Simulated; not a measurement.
# Ge4Ta4Rh4, r2SCAN: a self-consistent calculation at fixed positions

Program: an electronic-structure code (development build), plane waves with its own PAW datasets. The cell is a known structure type with other elements put in, then strained and with its atoms displaced. It was generated, and needn't be a real material.

## Input

Lengths are in Å, energies in eV and positions fractional. Keys for the starting density, mixing and convergence are left out.

```yaml
crystal:
  lattice:
    - [6.707487, -0.002775, -0.02642]
    - [-0.001634, 3.9919, 0.002335]
    - [-0.030289, 0.004548, 7.585882]
  atoms:
    - { symbol: Ge, position: [0.74477, 0.260628, 0.623533] }
    - { symbol: Ge, position: [0.743638, 0.718452, 0.13477] }
    - { symbol: Ge, position: [0.27423, 0.234314, 0.853211] }
    - { symbol: Ge, position: [0.208586, 0.812174, 0.372696] }
    - { symbol: Ta, position: [0.014206, 0.198348, 0.176086] }
    - { symbol: Ta, position: [0.500896, 0.713505, 0.640069] }
    - { symbol: Ta, position: [0.518998, 0.247353, 0.319062] }
    - { symbol: Ta, position: [0.994787, 0.755948, 0.813594] }
    - { symbol: Rh, position: [0.13036, 0.237495, 0.569413] }
    - { symbol: Rh, position: [0.357827, 0.71304, 0.043733] }
    - { symbol: Rh, position: [0.671159, 0.254665, 0.935502] }
    - { symbol: Rh, position: [0.86268, 0.766712, 0.432807] }
kpoints:
  mp_grid: { grid: [3, 5, 3], shift: [0.0, 0.0, 0.0] }
magnetization:
  spin_polarized: false
scf:
  occupations: { method: gaussian, width: 0.0187 }
  lower_state_search: "off"
hamiltonian:
  pseudopotentials: { kind: paw }
  xc: r2scan
basis:
  ecutwfc: 500
```

## Result

- Free energy: -82653.7209 eV per cell, -6887.8101 eV per atom (its zero depends on the PAW datasets)
- Energy extrapolated to zero smearing: -82653.7209 eV per cell
- Valence electrons: 176
- k-points at the start of the run: 23
- Spin: not polarised

Electrons near each atom are the smooth valence density's integral over a sphere (radii in Å: Ge 1.40, Ta 1.40, Rh 1.40). The spheres may overlap, only waves up to 11 Å⁻¹ are summed, and the values aren't ionic charges.

| Atom | Electrons |
|---|---|
| Ge 1 | 13.50 |
| Ge 2 | 13.41 |
| Ge 3 | 13.36 |
| Ge 4 | 13.48 |
| Ta 5 | 11.02 |
| Ta 6 | 10.97 |
| Ta 7 | 10.88 |
| Ta 8 | 10.88 |
| Rh 9 | 16.51 |
| Rh 10 | 16.29 |
| Rh 11 | 16.37 |
| Rh 12 | 16.55 |

Long-wave Fourier components of the smooth valence density, as the integral over the cell of the density times exp(-iG·r), in electrons:

| h k l | d, Å | Re | Im |
|---|---|---|---|
| 0 0 1 | 7.586 | -3.39 | 1.27 |
| 1 0 0 | 6.707 | 3.99 | 3.31 |
| 1 0 -1 | 5.045 | -19.2 | 1.83 |
| 1 0 1 | 5.005 | -14.2 | -2.05 |
| 0 1 0 | 3.992 | 2.68 | -1.15 |
| 0 0 2 | 3.793 | 14.3 | -0.49 |
| 0 1 1 | 3.534 | 16.4 | -4.37 |
| 0 1 -1 | 3.531 | -27.9 | 3.54 |
| 1 -1 0 | 3.432 | 7.64 | -8.22 |
| 1 1 0 | 3.429 | 9.76 | -3.24 |
| 2 0 0 | 3.354 | -21.7 | -4.70 |
| 1 0 -2 | 3.313 | -16.4 | -0.95 |
| 1 0 2 | 3.290 | 10.5 | 3.61 |
| 1 -1 -1 | 3.132 | -2.89 | 6.87 |

This state isn't known to be the ground state.
